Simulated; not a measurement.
# P2Cu3Na3, HSE06: a self-consistent calculation at fixed positions

Program: an electronic-structure code (development build), plane waves with its own PAW datasets. The cell is a known structure type with other elements put in, at an estimated volume. It was generated, and needn't be a real material.

## Input

Lengths are in Å, energies in eV and positions fractional. Keys for the starting density, mixing and convergence are left out.

```yaml
crystal:
  lattice:
    - [2.572344, 4.455426, 0.0]
    - [-2.572344, 4.455426, 0.0]
    - [0.0, -2.970284, 5.975151]
  atoms:
    - { symbol: P, position: [0.7434, 0.7434, 0.2302] }
    - { symbol: P, position: [0.2566, 0.2566, 0.7698] }
    - { symbol: Cu, position: [0.5, 0.5, 0.0] }
    - { symbol: Cu, position: [0.0, 0.5, 0.0] }
    - { symbol: Cu, position: [0.5, 0.0, 0.0] }
    - { symbol: Na, position: [0.5, 0.5, 0.5] }
    - { symbol: Na, position: [0.0925, 0.0925, 0.2775] }
    - { symbol: Na, position: [0.9075, 0.9075, 0.7225] }
kpoints:
  mp_grid: { grid: [3, 3, 2], shift: [0, 0, 0] }
magnetization:
  spin_polarized: false
scf:
  occupations: { method: fermi_dirac }
hamiltonian:
  pseudopotentials: { kind: paw }
  xc: hse06
basis:
  ecutwfc: 420
```

## Result

The hybrid ran on the mesh above. Its free energy and density were then corrected to a 4×4×3 mesh, by adding the change that a PBE run showed between the two meshes.

- Free energy: -25845.8018 eV per cell, -3230.7252 eV per atom (its zero depends on the PAW datasets)
- Valence electrons: 94
- k-points at the start of the run: 8
- Spin: not polarised

Electrons near each atom are the smooth valence density's integral over a sphere (radii in Å: P 1.39, Cu 1.40, Na 1.40). The spheres may overlap, only waves up to 11 Å⁻¹ are summed, and the values aren't ionic charges.

| Atom | Electrons |
|---|---|
| P 1 | 5.55 |
| P 2 | 5.55 |
| Cu 3 | 19.34 |
| Cu 4 | 19.34 |
| Cu 5 | 19.34 |
| Na 6 | 8.21 |
| Na 7 | 8.38 |
| Na 8 | 8.38 |

Long-wave Fourier components of the smooth valence density, as its integral over the cell times exp(-iG·r), in electrons:

| h k l | d, Å | Re | Im |
|---|---|---|---|
| 0 0 1 | 5.975 | 43.0 | 0.00 |
| 0 1 0 | 4.324 | -11.7 | 0.00 |
| 1 0 0 | 4.324 | -11.7 | 0.00 |
| 1 1 -1 | 4.324 | -11.7 | 0.00 |
| 0 1 -1 | 3.990 | -8.97 | 0.00 |
| 1 0 -1 | 3.990 | -8.97 | 0.00 |
| 1 1 0 | 3.990 | -8.97 | 0.00 |
| 1 1 -2 | 3.160 | -13.4 | 0.00 |
| 0 1 1 | 3.160 | -13.4 | 0.00 |
| 1 0 1 | 3.160 | -13.4 | 0.00 |
| 0 0 2 | 2.988 | 34.2 | 0.00 |
| 0 1 -2 | 2.793 | -33.7 | 0.00 |
| 1 0 -2 | 2.793 | -33.7 | 0.00 |
| 1 1 1 | 2.793 | -33.7 | 0.00 |

This state isn't known to be the ground state.
